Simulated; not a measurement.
# Ir2Li2Ga3, PBE +U: a self-consistent calculation at fixed positions

Program: an electronic-structure code (development build), plane waves with its own PAW datasets. The cell is a crystal's, with a point defect. It was generated, and needn't be a real material.

## Input

Lengths are in Å, energies in eV and positions fractional. Keys for the starting density, mixing and convergence are left out.

```yaml
crystal:
  lattice:
    - [-3.067526, 6.123135, 2.974263]
    - [3.171696, 0.033901, 3.010632]
    - [3.145541, 3.070547, 0.060056]
  atoms:
    - { symbol: Ir, position: [0.976216, 0.936659, 0.027263] }
    - { symbol: Ir, position: [0.493752, 0.605341, 0.931942] }
    - { symbol: Li, position: [0.255025, 0.775686, 0.522661] }
    - { symbol: Li, position: [0.741643, 0.26477, 0.517611] }
    - { symbol: Ga, position: [0.081726, 0.37624, 0.277668] }
    - { symbol: Ga, position: [0.418002, 0.158684, 0.706329] }
    - { symbol: Ga, position: [0.854138, 0.598071, 0.852531] }
kpoints:
  mp_grid: { grid: [3, 5, 5], shift: [0.0, 0.0, 0.0] }
magnetization:
  spin_polarized: false
scf:
  occupations: { method: fermi_dirac }
  lower_state_search: "off"
hamiltonian:
  pseudopotentials: { kind: paw }
  xc: pbe
  hubbard:
    projectors: all-electron-ortho-atomic
    sites: [{ species: Ir, l: d, u_eff: 3.94 }]
basis:
  ecutwfc: 420
```

## Result

- Free energy: -35624.1702 eV per cell, -5089.1672 eV per atom (its zero depends on the PAW datasets)
- Energy extrapolated to zero smearing: -35624.1228 eV per cell
- Valence electrons: 79
- k-points at the start of the run: 38
- Spin: not polarised

Electrons near each atom are the smooth valence density's integral over a sphere (radii in Å: Ir 1.40, Li 1.40, Ga 1.40). The spheres may overlap, only waves up to 11 Å⁻¹ are summed, and the values aren't ionic charges.

| Atom | Electrons |
|---|---|
| Ir 1 | 16.20 |
| Ir 2 | 16.09 |
| Li 3 | 2.81 |
| Li 4 | 3.16 |
| Ga 5 | 12.22 |
| Ga 6 | 12.26 |
| Ga 7 | 12.32 |

Eigenvalues of the Hubbard occupation matrices (for one spin):

- Ir 1 5d: 0.79 0.81 0.86 0.88 0.89
- Ir 2 5d: 0.79 0.83 0.84 0.89 0.89

Long-wave Fourier components of the smooth valence density, as its integral over the cell times exp(-iG·r), in electrons:

| h k l | d, Å | Re | Im |
|---|---|---|---|
| 1 0 0 | 7.001 | 6.86 | -0.56 |
| 0 1 1 | 3.791 | -8.84 | 18.5 |
| 1 0 1 | 3.670 | -0.34 | -10.8 |
| 0 1 0 | 3.617 | -8.02 | 2.35 |
| 1 1 1 | 3.580 | 12.1 | -5.96 |
| 1 -1 0 | 3.527 | 12.3 | -6.05 |
| 2 0 0 | 3.501 | 26.0 | 13.6 |
| 0 0 1 | 3.486 | 19.3 | 10.9 |
| 1 -1 -1 | 3.132 | -0.52 | -3.33 |
| 2 0 1 | 3.057 | -3.05 | 8.39 |
| 1 1 0 | 2.971 | -5.14 | -1.88 |
| 2 -1 0 | 2.827 | 7.55 | 3.32 |
| 2 1 1 | 2.803 | 4.94 | 15.0 |
| 1 0 -1 | 2.762 | 9.75 | 22.8 |

This state isn't known to be the ground state.
